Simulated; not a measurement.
# Y2TiSiO6, PBE: a self-consistent calculation at fixed positions

Program: an electronic-structure code (development build), plane waves with its own PAW datasets. The cell is a known structure type with other elements put in, at an estimated volume. It was generated, and needn't be a real material.

## Input

Lengths are in Å, energies in eV and positions fractional. Keys for the starting density, mixing and convergence are left out.

```yaml
crystal:
  lattice:
    - [0.0, 3.728617, 3.728617]
    - [3.728617, 0.0, 3.728617]
    - [3.728617, 3.728617, 0.0]
  atoms:
    - { symbol: "Y", position: [0.25, 0.25, 0.25] }
    - { symbol: "Y", position: [0.75, 0.75, 0.75] }
    - { symbol: Ti, position: [0.5, 0.5, 0.5] }
    - { symbol: Si, position: [0.0, 0.0, 0.0] }
    - { symbol: O, position: [0.7628, 0.2372, 0.2372] }
    - { symbol: O, position: [0.2372, 0.7628, 0.2372] }
    - { symbol: O, position: [0.2372, 0.7628, 0.7628] }
    - { symbol: O, position: [0.7628, 0.2372, 0.7628] }
    - { symbol: O, position: [0.2372, 0.2372, 0.7628] }
    - { symbol: O, position: [0.7628, 0.7628, 0.2372] }
kpoints:
  mp_grid: { grid: [4, 4, 4], shift: [0.0, 0.0, 0.0] }
magnetization:
  spin_polarized: false
scf:
  occupations: { method: fermi_dirac, width: 0.0119 }
  lower_state_search: "off"
hamiltonian:
  pseudopotentials: { kind: paw }
  xc: pbe
basis:
  ecutwfc: 420
```

## Result

- Free energy: -14250.4506 eV per cell, -1425.0451 eV per atom (its zero depends on the PAW datasets)
- Energy extrapolated to zero smearing: -14250.4483 eV per cell
- Valence electrons: 74
- k-points at the start of the run: 8
- Spin: not polarised

Electrons near each atom are the smooth valence density's integral over a sphere (radii in Å: Y 1.40, Ti 1.40, Si 1.40, O 0.95). The spheres may overlap, only waves up to 11 Å⁻¹ are summed, and the values aren't ionic charges.

| Atom | Electrons |
|---|---|
| Y 1 | 8.83 |
| Y 2 | 8.83 |
| Ti 3 | 12.26 |
| Si 4 | 6.74 |
| O 5 | 5.83 |
| O 6 | 5.83 |
| O 7 | 5.83 |
| O 8 | 5.83 |
| O 9 | 5.83 |
| O 10 | 5.83 |

Long-wave Fourier components of the smooth valence density, as its integral over the cell times exp(-iG·r), in electrons:

| h k l | d, Å | Re | Im |
|---|---|---|---|
| 0 0 1 | 4.305 | -4.62 | 0.00 |
| 0 1 0 | 4.305 | -4.62 | 0.00 |
| 1 0 0 | 4.305 | -4.62 | 0.00 |
| 1 1 1 | 4.305 | -4.62 | 0.00 |
| 0 1 1 | 3.729 | 7.22 | 0.00 |
| 1 0 1 | 3.729 | 7.22 | 0.00 |
| 1 1 0 | 3.729 | 7.22 | 0.00 |
| 0 1 -1 | 2.636 | 8.09 | 0.00 |
| 1 0 -1 | 2.636 | 8.09 | 0.00 |
| 1 1 2 | 2.636 | 8.09 | 0.00 |
| 1 2 1 | 2.636 | 8.09 | 0.00 |
| 1 -1 0 | 2.636 | 8.09 | 0.00 |
| 2 1 1 | 2.636 | 8.09 | 0.00 |
| 0 1 2 | 2.248 | -5.89 | 0.00 |

This state isn't known to be the ground state.
